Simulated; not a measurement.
# Zn8Na8Sb8, a composed functional: a self-consistent calculation at fixed positions

Program: an electronic-structure code (development build), plane waves with its own PAW datasets. The cell is a crystal's, with a point defect. It was generated, and needn't be a real material.

## Input

Lengths are in Å, energies in eV and positions fractional. Keys for the starting density, mixing and convergence are left out.

```yaml
crystal:
  lattice:
    - [9.093493, 4.58329, -0.009053]
    - [-0.005581, 9.177743, -0.010295]
    - [-0.003295, -0.008683, 7.655969]
  atoms:
    - { symbol: Zn, position: [0.366668, 0.443942, 0.465904] }
    - { symbol: Zn, position: [0.364842, 0.935364, 0.498016] }
    - { symbol: Zn, position: [0.86237, 0.220624, 0.515935] }
    - { symbol: Zn, position: [0.882013, 0.677806, 0.47575] }
    - { symbol: Zn, position: [0.113315, 0.310692, 0.490362] }
    - { symbol: Zn, position: [0.127942, 0.816535, 0.505161] }
    - { symbol: Zn, position: [0.637367, 0.035388, 0.473503] }
    - { symbol: Zn, position: [0.642066, 0.537754, 0.495532] }
    - { symbol: Na, position: [0.155126, 0.06749, 0.140564] }
    - { symbol: Na, position: [0.135944, 0.566646, 0.148148] }
    - { symbol: Sb, position: [0.631373, 0.327621, 0.141991] }
    - { symbol: Na, position: [0.613543, 0.820012, 0.168341] }
    - { symbol: Na, position: [0.389233, 0.156572, 0.844886] }
    - { symbol: Na, position: [0.38938, 0.643657, 0.823907] }
    - { symbol: Na, position: [0.861865, 0.44267, 0.873566] }
    - { symbol: Na, position: [0.869666, 0.934441, 0.841735] }
    - { symbol: Sb, position: [0.135606, 0.025476, 0.754329] }
    - { symbol: Sb, position: [0.104889, 0.56421, 0.720743] }
    - { symbol: Sb, position: [0.642727, 0.281914, 0.712767] }
    - { symbol: Sb, position: [0.638155, 0.806104, 0.714989] }
    - { symbol: Na, position: [0.377363, 0.185881, 0.269036] }
    - { symbol: Sb, position: [0.383548, 0.679772, 0.277376] }
    - { symbol: Sb, position: [0.885135, 0.417389, 0.267716] }
    - { symbol: Sb, position: [0.855621, 0.982892, 0.261718] }
kpoints:
  mp_grid: { grid: [2, 3, 3], shift: [0.5, 0.0, 0.0] }
magnetization:
  spin_polarized: false
scf:
  occupations: { method: fermi_dirac }
  lower_state_search: "off"
hamiltonian:
  pseudopotentials: { kind: paw }
  xc: { exchange: rpbe, correlation: lyp }
basis:
  ecutwfc: 420
```

## Result

- Free energy: -90436.0787 eV per cell, -3768.1699 eV per atom (its zero depends on the PAW datasets)
- Energy extrapolated to zero smearing: -90435.9384 eV per cell
- Valence electrons: 288
- k-points at the start of the run: 9
- Spin: not polarised

Electrons near each atom are the smooth valence density's integral over a sphere (radii in Å: Zn 1.40, Na 1.40, Sb 1.40). The spheres may overlap, only waves up to 11 Å⁻¹ are summed, and the values aren't ionic charges.

| Atom | Electrons |
|---|---|
| Zn 1 | 11.06 |
| Zn 2 | 11.07 |
| Zn 3 | 11.20 |
| Zn 4 | 11.09 |
| Zn 5 | 11.08 |
| Zn 6 | 11.06 |
| Zn 7 | 11.14 |
| Zn 8 | 11.10 |
| Na 9 | 8.25 |
| Na 10 | 8.20 |
| Sb 11 | 12.97 |
| Na 12 | 8.19 |
| Na 13 | 8.21 |
| Na 14 | 8.19 |
| Na 15 | 8.23 |
| Na 16 | 8.24 |
| Sb 17 | 13.13 |
| Sb 18 | 13.11 |
| Sb 19 | 13.16 |
| Sb 20 | 13.12 |
| Na 21 | 8.38 |
| Sb 22 | 13.14 |
| Sb 23 | 13.18 |
| Sb 24 | 13.13 |

Long-wave Fourier components of the smooth valence density, as the integral over the cell of the density times exp(-iG·r), in electrons:

| h k l | d, Å | Re | Im |
|---|---|---|---|
| 1 0 0 | 9.096 | 0.43 | 12.9 |
| 0 1 0 | 8.198 | -4.12 | -2.95 |
| 1 1 0 | 8.190 | 12.5 | -4.25 |
| 0 0 1 | 7.656 | -61.5 | -4.43 |
| 1 0 -1 | 5.860 | -5.66 | -5.38 |
| 1 0 1 | 5.855 | 2.10 | 3.58 |
| 0 1 -1 | 5.600 | 8.44 | -12.8 |
| 1 1 -1 | 5.600 | 4.51 | 6.01 |
| 0 1 1 | 5.591 | -3.36 | 1.64 |
| 1 1 1 | 5.586 | 0.39 | -3.75 |
| 1 -1 0 | 5.062 | -14.1 | 0.40 |
| 2 1 0 | 5.057 | -10.4 | 0.36 |
| 1 2 0 | 4.589 | -7.54 | -8.71 |
| 2 0 0 | 4.548 | -11.3 | -7.17 |

This state isn't known to be the ground state.
